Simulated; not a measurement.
# CH4, PBE: a self-consistent calculation at fixed positions

Program: an electronic-structure code (development build), plane waves with its own PAW datasets. The system is an isolated atom, molecule or cluster in a periodic box.

## Input

Lengths are in Å, energies in eV and positions fractional. Keys for the starting density, mixing and convergence are left out.

```yaml
crystal:
  lattice:
    - [10.306218, 0.0, 0.0]
    - [0.0, 10.102415, 0.0]
    - [0.0, 0.0, 10.400554]
  atoms:
    - { symbol: C, position: [0.492790419, 0.499656018, 0.503430529] }
    - { symbol: H, position: [0.419580808, 0.42804531, 0.514632374] }
    - { symbol: H, position: [0.580419192, 0.45435435, 0.504074615] }
    - { symbol: H, position: [0.479659531, 0.558361351, 0.415775091] }
    - { symbol: H, position: [0.495892761, 0.57195469, 0.584224909] }
kpoints:
  mp_grid: { grid: [1, 1, 1], shift: [0.0, 0.0, 0.0] }
magnetization:
  spin_polarized: false
scf:
  occupations: { method: fixed }
  lower_state_search: "off"
hamiltonian:
  pseudopotentials: { kind: paw }
  xc: pbe
basis:
  ecutwfc: 420
```

## Result

- Free energy: -315.5169 eV per cell, -63.1034 eV per atom (its zero depends on the PAW datasets)
- Valence electrons: 8
- k-points at the start of the run: 1
- Spin: not polarised

Electrons near each atom are the smooth valence density's integral over a sphere (radii in Å: C 1.06, H 0.66). The spheres may overlap, only waves up to 11 Å⁻¹ are summed, and the values aren't ionic charges.

| Atom | Electrons |
|---|---|
| C 1 | 4.70 |
| H 2 | 0.92 |
| H 3 | 0.98 |
| H 4 | 0.86 |
| H 5 | 0.84 |

Long-wave Fourier components of the smooth valence density, as its integral over the cell times exp(-iG·r), in electrons:

| h k l | d, Å | Re | Im |
|---|---|---|---|
| 0 0 1 | 10.401 | -7.42 | 0.19 |
| 1 0 0 | 10.306 | -7.43 | -0.33 |
| 0 1 0 | 10.102 | -7.38 | 0.07 |
| 1 0 1 | 7.321 | 6.88 | 0.11 |
| 1 0 -1 | 7.321 | 6.90 | 0.47 |
| 0 1 1 | 7.247 | 6.86 | -0.14 |
| 0 1 -1 | 7.247 | 6.86 | 0.19 |
| 1 1 0 | 7.215 | 6.85 | 0.15 |
| 1 -1 0 | 7.215 | 6.88 | 0.41 |
| 1 1 1 | 5.928 | -6.35 | -0.08 |
| 1 1 -1 | 5.928 | -6.37 | -0.33 |
| 1 -1 1 | 5.928 | -6.39 | -0.12 |
| 1 -1 -1 | 5.928 | -6.40 | -0.47 |
| 0 0 2 | 5.200 | 5.94 | -0.34 |

This state isn't known to be the ground state.
